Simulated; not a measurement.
# NH2, a composed functional: a self-consistent calculation at fixed positions

Program: an electronic-structure code (development build), plane waves with its own PAW datasets. The system is an isolated atom, molecule or cluster in a periodic box.

## Input

Lengths are in Å, energies in eV and positions fractional. Keys for the starting density, mixing and convergence are left out.

```yaml
crystal:
  lattice:
    - [10.262035, 0.0, 0.0]
    - [0.0, 9.717256, 0.0]
    - [0.0, 0.0, 9.95453]
  atoms:
    - { symbol: "N", position: [0.494482369, 0.467590188, 0.463954686], spin: 1.0 }
    - { symbol: H, position: [0.427344999, 0.516475994, 0.541454746] }
    - { symbol: H, position: [0.572655001, 0.532409812, 0.458545254] }
kpoints:
  mp_grid: { grid: [1, 1, 1], shift: [0.0, 0.0, 0.0] }
magnetization:
  spin_polarized: true
scf:
  occupations: { method: fermi_dirac }
hamiltonian:
  pseudopotentials: { kind: paw }
  xc: { exchange: { rpw86: 0.38, pbe: 0.62 }, correlation: lda }
basis:
  ecutwfc: 420
```

## Result

- Free energy: -423.8583 eV per cell, -141.2861 eV per atom (its zero depends on the PAW datasets)
- Energy extrapolated to zero smearing: -423.8583 eV per cell
- Valence electrons: 7
- k-points at the start of the run: 1
- Spin: collinear
- Total spin moment of the cell: about 1.0 μB

Electrons near each atom are the smooth valence density's integral over a sphere (radii in Å: N 1.02, H 0.66). The spheres may overlap, only waves up to 11 Å⁻¹ are summed, and the values aren't ionic charges. The spin moments are the program's own, from other spheres that don't overlap.

| Atom | Electrons | Spin moment, μB |
|---|---|---|
| N 1 | 4.84 | 0.25 |
| H 2 | 0.78 | -0.01 |
| H 3 | 0.97 | 0.00 |

Long-wave Fourier components of the smooth valence density, as its integral over the cell times exp(-iG·r), in electrons:

| h k l | d, Å | Re | Im |
|---|---|---|---|
| 1 0 0 | 10.262 | -6.57 | -0.20 |
| 0 0 1 | 9.954 | -6.51 | -1.17 |
| 0 1 0 | 9.717 | -6.53 | -0.84 |
| 1 0 1 | 7.145 | 6.23 | 1.31 |
| 1 0 -1 | 7.145 | 6.00 | -0.94 |
| 1 1 0 | 7.056 | 6.06 | 1.01 |
| 1 -1 0 | 7.056 | 6.21 | -0.64 |
| 0 1 1 | 6.954 | 5.84 | 1.86 |
| 0 1 -1 | 6.954 | 6.33 | -0.31 |
| 1 1 1 | 5.756 | -5.52 | -1.94 |
| 1 1 -1 | 5.756 | -5.77 | 0.07 |
| 1 -1 1 | 5.756 | -6.13 | -0.48 |
| 1 -1 -1 | 5.756 | -5.44 | 1.67 |
| 2 0 0 | 5.131 | 5.45 | 0.34 |

This state isn't known to be the ground state.
